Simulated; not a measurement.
# Ru4Tm2, HSE06: a self-consistent calculation at fixed positions

Program: an electronic-structure code (development build), plane waves with its own PAW datasets. The cell is a known structure type with other elements put in, at an estimated volume. It was generated, and needn't be a real material.

## Input

Lengths are in Å, energies in eV and positions fractional. Keys for the starting density, mixing and convergence are left out.

```yaml
crystal:
  lattice:
    - [0.0, 3.772414, 3.772414]
    - [3.772414, 0.0, 3.772414]
    - [3.772414, 3.772414, 0.0]
  atoms:
    - { symbol: Ru, position: [0.625, 0.625, 0.625] }
    - { symbol: Ru, position: [0.125, 0.625, 0.625] }
    - { symbol: Ru, position: [0.625, 0.625, 0.125] }
    - { symbol: Ru, position: [0.625, 0.125, 0.625] }
    - { symbol: Tm, position: [0.0, 0.0, 0.0] }
    - { symbol: Tm, position: [0.25, 0.25, 0.25] }
kpoints:
  mp_grid: { grid: [3, 3, 3], shift: [0, 0, 0] }
magnetization:
  spin_polarized: false
scf:
  occupations: { method: fermi_dirac, width: 0.0737 }
hamiltonian:
  pseudopotentials: { kind: paw }
  xc: hse06
basis:
  ecutwfc: 420
```

## Result

The hybrid ran on the mesh above. Its free energy and density were then corrected to a 4×4×4 mesh, by adding the change that a PBE run showed between the two meshes.

- Free energy: -49339.8193 eV per cell, -8223.3032 eV per atom (its zero depends on the PAW datasets)
- Valence electrons: 110
- Spin: not polarised

Electrons near each atom are the smooth valence density's integral over a sphere (radii in Å: Ru 1.40, Tm 1.40). The spheres may overlap, only waves up to 11 Å⁻¹ are summed, and the values aren't ionic charges.

| Atom | Electrons |
|---|---|
| Ru 1 | 15.32 |
| Ru 2 | 15.32 |
| Ru 3 | 15.32 |
| Ru 4 | 15.32 |
| Tm 5 | 20.79 |
| Tm 6 | 20.79 |

Long-wave Fourier components of the smooth valence density, as the integral over the cell of the density times exp(-iG·r), in electrons:

| h k l | d, Å | Re | Im |
|---|---|---|---|
| 0 0 1 | 4.356 | 1.01 | -1.02 |
| 0 1 0 | 4.356 | 1.01 | -1.01 |
| 1 0 0 | 4.356 | 1.01 | -1.01 |
| 1 1 1 | 4.356 | 1.01 | 1.01 |
| 0 1 -1 | 2.667 | 28.9 | 0.01 |
| 1 0 -1 | 2.667 | 28.9 | 0.01 |
| 1 1 2 | 2.667 | 28.9 | -0.01 |
| 1 -1 0 | 2.667 | 28.9 | 0.00 |
| 1 2 1 | 2.667 | 28.9 | -0.01 |
| 2 1 1 | 2.667 | 28.9 | -0.01 |
| 0 1 2 | 2.275 | 22.8 | 22.8 |
| 0 2 1 | 2.275 | 22.8 | 22.8 |
| 1 0 2 | 2.275 | 22.8 | 22.8 |
| 1 1 -1 | 2.275 | 22.8 | -22.8 |

This state isn't known to be the ground state. Spin polarisation was switched off, and a magnetic state may lie much lower.
